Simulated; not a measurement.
# Ba2CaMoN6, PBE: a self-consistent calculation at fixed positions

Program: an electronic-structure code (development build), plane waves with its own PAW datasets. The cell is a known structure type with other elements put in, at an estimated volume. It was generated, and needn't be a real material.

## Input

Lengths are in Å, energies in eV and positions fractional. Keys for the starting density, mixing and convergence are left out.

```yaml
crystal:
  lattice:
    - [0.0, 4.171429, 4.171429]
    - [4.171429, 0.0, 4.171429]
    - [4.171429, 4.171429, 0.0]
  atoms:
    - { symbol: Ba, position: [0.25, 0.25, 0.25] }
    - { symbol: Ba, position: [0.75, 0.75, 0.75] }
    - { symbol: Ca, position: [0.0, 0.0, 0.0] }
    - { symbol: Mo, position: [0.5, 0.5, 0.5] }
    - { symbol: "N", position: [0.72814, 0.27186, 0.27186] }
    - { symbol: "N", position: [0.27186, 0.72814, 0.27186] }
    - { symbol: "N", position: [0.27186, 0.72814, 0.72814] }
    - { symbol: "N", position: [0.72814, 0.27186, 0.72814] }
    - { symbol: "N", position: [0.27186, 0.27186, 0.72814] }
    - { symbol: "N", position: [0.72814, 0.72814, 0.27186] }
kpoints:
  mp_grid: { grid: [4, 4, 4], shift: [0.0, 0.0, 0.0] }
magnetization:
  spin_polarized: false
scf:
  occupations: { method: fermi_dirac, width: 0.0631 }
  lower_state_search: "off"
hamiltonian:
  pseudopotentials: { kind: paw }
  xc: pbe
basis:
  ecutwfc: 420
```

## Result

- Free energy: -20973.5790 eV per cell, -2097.3579 eV per atom (its zero depends on the PAW datasets)
- Energy extrapolated to zero smearing: -20973.5044 eV per cell
- Valence electrons: 74
- k-points at the start of the run: 8
- Spin: not polarised

Electrons near each atom are the smooth valence density's integral over a sphere (radii in Å: Ba 1.40, Ca 1.40, Mo 1.40, N 1.02). The spheres may overlap, only waves up to 11 Å⁻¹ are summed, and the values aren't ionic charges.

| Atom | Electrons |
|---|---|
| Ba 1 | 7.42 |
| Ba 2 | 7.42 |
| Ca 3 | 9.05 |
| Mo 4 | 14.29 |
| N 5 | 4.75 |
| N 6 | 4.75 |
| N 7 | 4.75 |
| N 8 | 4.75 |
| N 9 | 4.75 |
| N 10 | 4.75 |

Long-wave Fourier components of the smooth valence density, as its integral over the cell times exp(-iG·r), in electrons:

| h k l | d, Å | Re | Im |
|---|---|---|---|
| 0 0 1 | 4.817 | -6.53 | 0.00 |
| 0 1 0 | 4.817 | -6.53 | 0.00 |
| 1 0 0 | 4.817 | -6.53 | 0.00 |
| 1 1 1 | 4.817 | -6.53 | 0.00 |
| 0 1 1 | 4.171 | 14.7 | 0.00 |
| 1 0 1 | 4.171 | 14.7 | 0.00 |
| 1 1 0 | 4.171 | 14.7 | 0.00 |
| 0 1 -1 | 2.950 | 13.5 | 0.00 |
| 1 0 -1 | 2.950 | 13.5 | 0.00 |
| 1 1 2 | 2.950 | 13.5 | 0.00 |
| 1 2 1 | 2.950 | 13.5 | 0.00 |
| 1 -1 0 | 2.950 | 13.5 | 0.00 |
| 2 1 1 | 2.950 | 13.5 | 0.00 |
| 0 1 2 | 2.515 | -0.61 | 0.00 |

This state isn't known to be the ground state.
